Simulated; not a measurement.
# CrRb2F6, a composed functional +U: a self-consistent calculation at fixed positions

Program: an electronic-structure code (development build), plane waves with its own PAW datasets. The cell matches entry 1541454 of the Crystallography Open Database, at 1.027 times its volume per atom.

## Input

Lengths are in Å, energies in eV and positions fractional. Keys for the starting density, mixing and convergence are left out.

```yaml
crystal:
  lattice:
    - [0.0, 4.299596, 4.299596]
    - [4.299596, 0.0, 4.299596]
    - [4.299596, 4.299596, 0.0]
  atoms:
    - { symbol: Cr, position: [0.0, 0.0, 0.0] }
    - { symbol: Rb, position: [0.25, 0.25, 0.25] }
    - { symbol: Rb, position: [0.75, 0.75, 0.75] }
    - { symbol: F, position: [0.798, 0.202, 0.202] }
    - { symbol: F, position: [0.202, 0.798, 0.202] }
    - { symbol: F, position: [0.202, 0.798, 0.798] }
    - { symbol: F, position: [0.798, 0.202, 0.798] }
    - { symbol: F, position: [0.202, 0.202, 0.798] }
    - { symbol: F, position: [0.798, 0.798, 0.202] }
kpoints:
  mp_grid: { grid: [4, 4, 4], shift: [0.0, 0.0, 0.0] }
magnetization:
  spin_polarized: false
scf:
  occupations: { method: cold, width: 0.0996 }
  lower_state_search: "off"
hamiltonian:
  pseudopotentials: { kind: paw }
  xc: { exchange: r2scan, correlation: pbe }
  hubbard:
    projectors: all-electron-ortho-atomic
    sites: [{ species: Cr, l: d, u_eff: 2.51 }]
basis:
  ecutwfc: 500
```

## Result

- Free energy: -14800.8114 eV per cell, -1644.5346 eV per atom (its zero depends on the PAW datasets)
- Energy extrapolated to zero smearing: -14800.7824 eV per cell
- Valence electrons: 74
- k-points at the start of the run: 8
- Spin: not polarised

Electrons near each atom are the smooth valence density's integral over a sphere (radii in Å: Cr 1.40, Rb 1.40, F 0.96). The spheres may overlap, only waves up to 11 Å⁻¹ are summed, and the values aren't ionic charges.

| Atom | Electrons |
|---|---|
| Cr 1 | 16.96 |
| Rb 2 | 7.46 |
| Rb 3 | 7.46 |
| F 4 | 6.82 |
| F 5 | 6.82 |
| F 6 | 6.82 |
| F 7 | 6.82 |
| F 8 | 6.82 |
| F 9 | 6.82 |

Eigenvalues of the Hubbard occupation matrices (for one spin):

- Cr 1 3d: 0.30 0.30 0.48 0.48 0.48

Long-wave Fourier components of the smooth valence density, as its integral over the cell times exp(-iG·r), in electrons:

| h k l | d, Å | Re | Im |
|---|---|---|---|
| 0 0 1 | 4.965 | 23.1 | 0.00 |
| 0 1 0 | 4.965 | 23.1 | 0.00 |
| 1 0 0 | 4.965 | 23.1 | 0.00 |
| 1 1 1 | 4.965 | 23.1 | 0.00 |
| 0 1 1 | 4.300 | 14.0 | 0.00 |
| 1 0 1 | 4.300 | 14.0 | 0.00 |
| 1 1 0 | 4.300 | 14.0 | 0.00 |
| 0 1 -1 | 3.040 | 10.5 | 0.00 |
| 1 0 -1 | 3.040 | 10.5 | 0.00 |
| 1 1 2 | 3.040 | 10.5 | 0.00 |
| 1 2 1 | 3.040 | 10.5 | 0.00 |
| 1 -1 0 | 3.040 | 10.5 | 0.00 |
| 2 1 1 | 3.040 | 10.5 | 0.00 |
| 0 1 2 | 2.593 | 6.29 | 0.00 |

A later search on this cell and these settings reached a state 74 meV per atom lower, so the state above isn't the ground state.
